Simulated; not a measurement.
# K2F8Br2, revPBE: a self-consistent calculation at fixed positions

Program: an electronic-structure code (development build), plane waves with its own PAW datasets. The cell is disordered. It was generated, and needn't be a real material.

## Input

Lengths are in Å, energies in eV and positions fractional. Keys for the starting density, mixing and convergence are left out.

```yaml
crystal:
  lattice:
    - [6.264286, 0.554769, 0.787583]
    - [-1.476005, 4.946274, -1.326123]
    - [-0.336044, 0.273664, 7.336502]
  atoms:
    - { symbol: K, position: [0.138384, 0.138743, 0.949544] }
    - { symbol: K, position: [0.616046, 0.716728, 0.16632] }
    - { symbol: F, position: [0.040333, 0.609067, 0.439041] }
    - { symbol: F, position: [0.822229, 0.350942, 0.772498] }
    - { symbol: F, position: [0.537531, 0.957347, 0.784182] }
    - { symbol: F, position: [0.724491, 0.93176, 0.563564] }
    - { symbol: F, position: [0.338111, 0.265372, 0.329239] }
    - { symbol: F, position: [0.188288, 0.891742, 0.285955] }
    - { symbol: F, position: [0.828987, 0.698328, 0.71739] }
    - { symbol: F, position: [0.039321, 0.979015, 0.542909] }
    - { symbol: Br, position: [0.682236, 0.330052, 0.474418] }
    - { symbol: Br, position: [0.314131, 0.550411, 0.629794] }
kpoints:
  mp_grid: { grid: [3, 4, 3], shift: [0.0, 0.5, 0.0] }
magnetization:
  spin_polarized: false
scf:
  occupations: { method: fermi_dirac }
  lower_state_search: "off"
hamiltonian:
  pseudopotentials: { kind: paw }
  xc: revpbe
basis:
  ecutwfc: 420
```

## Result

- Free energy: -15118.6671 eV per cell, -1259.8889 eV per atom (its zero depends on the PAW datasets)
- Energy extrapolated to zero smearing: -15118.4202 eV per cell
- Valence electrons: 88
- k-points at the start of the run: 18
- Spin: not polarised

Electrons near each atom are the smooth valence density's integral over a sphere (radii in Å: K 1.40, F 0.96, Br 1.40). The spheres may overlap, only waves up to 11 Å⁻¹ are summed, and the values aren't ionic charges.

| Atom | Electrons |
|---|---|
| K 1 | 7.78 |
| K 2 | 7.77 |
| F 3 | 6.47 |
| F 4 | 6.51 |
| F 5 | 6.51 |
| F 6 | 6.45 |
| F 7 | 6.52 |
| F 8 | 6.49 |
| F 9 | 6.48 |
| F 10 | 6.45 |
| Br 11 | 5.66 |
| Br 12 | 5.69 |

Long-wave Fourier components of the smooth valence density, as its integral over the cell times exp(-iG·r), in electrons:

| h k l | d, Å | Re | Im |
|---|---|---|---|
| 0 0 1 | 7.194 | -21.3 | 8.41 |
| 1 0 0 | 6.173 | 5.22 | 3.91 |
| 0 1 0 | 5.102 | 7.96 | 6.51 |
| 1 0 1 | 4.777 | -22.8 | 1.15 |
| 1 0 -1 | 4.597 | 10.0 | -6.49 |
| 0 1 -1 | 4.589 | 0.47 | -6.41 |
| 1 -1 0 | 4.419 | 7.68 | -5.65 |
| 1 -1 1 | 4.134 | -4.80 | -2.42 |
| 0 1 1 | 3.835 | 2.94 | -3.41 |
| 0 0 2 | 3.597 | -6.94 | 2.33 |
| 1 1 0 | 3.578 | -7.31 | -3.20 |
| 1 -1 -1 | 3.481 | 10.7 | 12.3 |
| 1 1 -1 | 3.353 | -5.48 | -14.2 |
| 0 1 -2 | 3.241 | -10.7 | -5.14 |

This state isn't known to be the ground state.
